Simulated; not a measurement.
# K4Ni2O4, r2SCAN +U: a self-consistent calculation at fixed positions

Program: an electronic-structure code (development build), plane waves with its own PAW datasets. The cell matches entry 1530497 of the Crystallography Open Database, at 1.033 times its volume per atom.

## Input

Lengths are in Å, energies in eV and positions fractional. Keys for the starting density, mixing and convergence are left out.

```yaml
crystal:
  lattice:
    - [0.0, 3.99603922, 0.0]
    - [1.99801961, -1.99801961, 6.48941888]
    - [-3.99603922, 0.0, 12.97883776]
  atoms:
    - { symbol: K, position: [0.3287, 0.6574, 0.3287] }
    - { symbol: K, position: [0.8287, 0.6574, 0.8287] }
    - { symbol: K, position: [0.1713, 0.3426, 0.1713] }
    - { symbol: K, position: [0.6713, 0.3426, 0.6713] }
    - { symbol: Ni, position: [0.0, 0.0, 0.0] }
    - { symbol: Ni, position: [0.5, 0.0, 0.5] }
    - { symbol: O, position: [0.4343, 0.8686, 0.4343] }
    - { symbol: O, position: [0.9343, 0.8686, 0.9343] }
    - { symbol: O, position: [0.0657, 0.1314, 0.0657] }
    - { symbol: O, position: [0.5657, 0.1314, 0.5657] }
kpoints:
  mp_grid: { grid: [5, 5, 3], shift: [0.0, 0.5, 0.5] }
magnetization:
  spin_polarized: true
scf:
  occupations: { method: fermi_dirac }
hamiltonian:
  pseudopotentials: { kind: paw }
  xc: r2scan
  hubbard:
    projectors: all-electron-ortho-atomic
    sites: [{ species: Ni, l: d, u: 2.12, j: 0.94 }]
basis:
  ecutwfc: 500
```

## Result

- Free energy: -20136.8202 eV per cell, -2013.6820 eV per atom (its zero depends on the PAW datasets)
- Energy extrapolated to zero smearing: -20136.8201 eV per cell
- Valence electrons: 96
- k-points at the start of the run: 38 (the crystal's symmetry wasn't imposed)
- Spin: collinear
- Total spin moment of the cell: about 0.0 μB

Electrons near each atom are the smooth valence density's integral over a sphere (radii in Å: K 1.40, Ni 1.38, O 0.95). The spheres may overlap, only waves up to 11 Å⁻¹ are summed, and the values aren't ionic charges. The spin moments are the program's own, from other spheres that don't overlap.

| Atom | Electrons | Spin moment, μB |
|---|---|---|
| K 1 | 7.86 | 0.00 |
| K 2 | 7.86 | 0.00 |
| K 3 | 7.86 | 0.00 |
| K 4 | 7.86 | 0.00 |
| Ni 5 | 18.46 | -1.37 |
| Ni 6 | 18.46 | 1.37 |
| O 7 | 5.66 | 0.24 |
| O 8 | 5.66 | -0.24 |
| O 9 | 5.66 | -0.24 |
| O 10 | 5.66 | 0.24 |

Long-wave Fourier components of the smooth valence density, as its integral over the cell times exp(-iG·r), in electrons:

| h k l | d, Å | Re | Im |
|---|---|---|---|
| 0 1 2 | 6.489 | 19.4 | 0.00 |
| 0 0 2 | 3.819 | 30.3 | 0.00 |
| 0 1 0 | 3.819 | 30.3 | 0.00 |
| 1 0 1 | 3.819 | 30.3 | 0.00 |
| 1 -1 -1 | 3.819 | 30.3 | 0.00 |
| 0 2 4 | 3.245 | -6.14 | 0.00 |
| 0 1 4 | 2.935 | 32.0 | 0.00 |
| 0 2 2 | 2.935 | 32.0 | 0.00 |
| 1 1 3 | 2.935 | 32.0 | 0.00 |
| 1 -2 -3 | 2.935 | 32.0 | 0.00 |
| 1 0 -1 | 2.826 | 62.5 | 0.00 |
| 1 -1 1 | 2.826 | 62.5 | 0.00 |
| 1 0 3 | 2.591 | 16.5 | 0.00 |
| 1 1 1 | 2.591 | 16.5 | 0.00 |

This state isn't known to be the ground state.
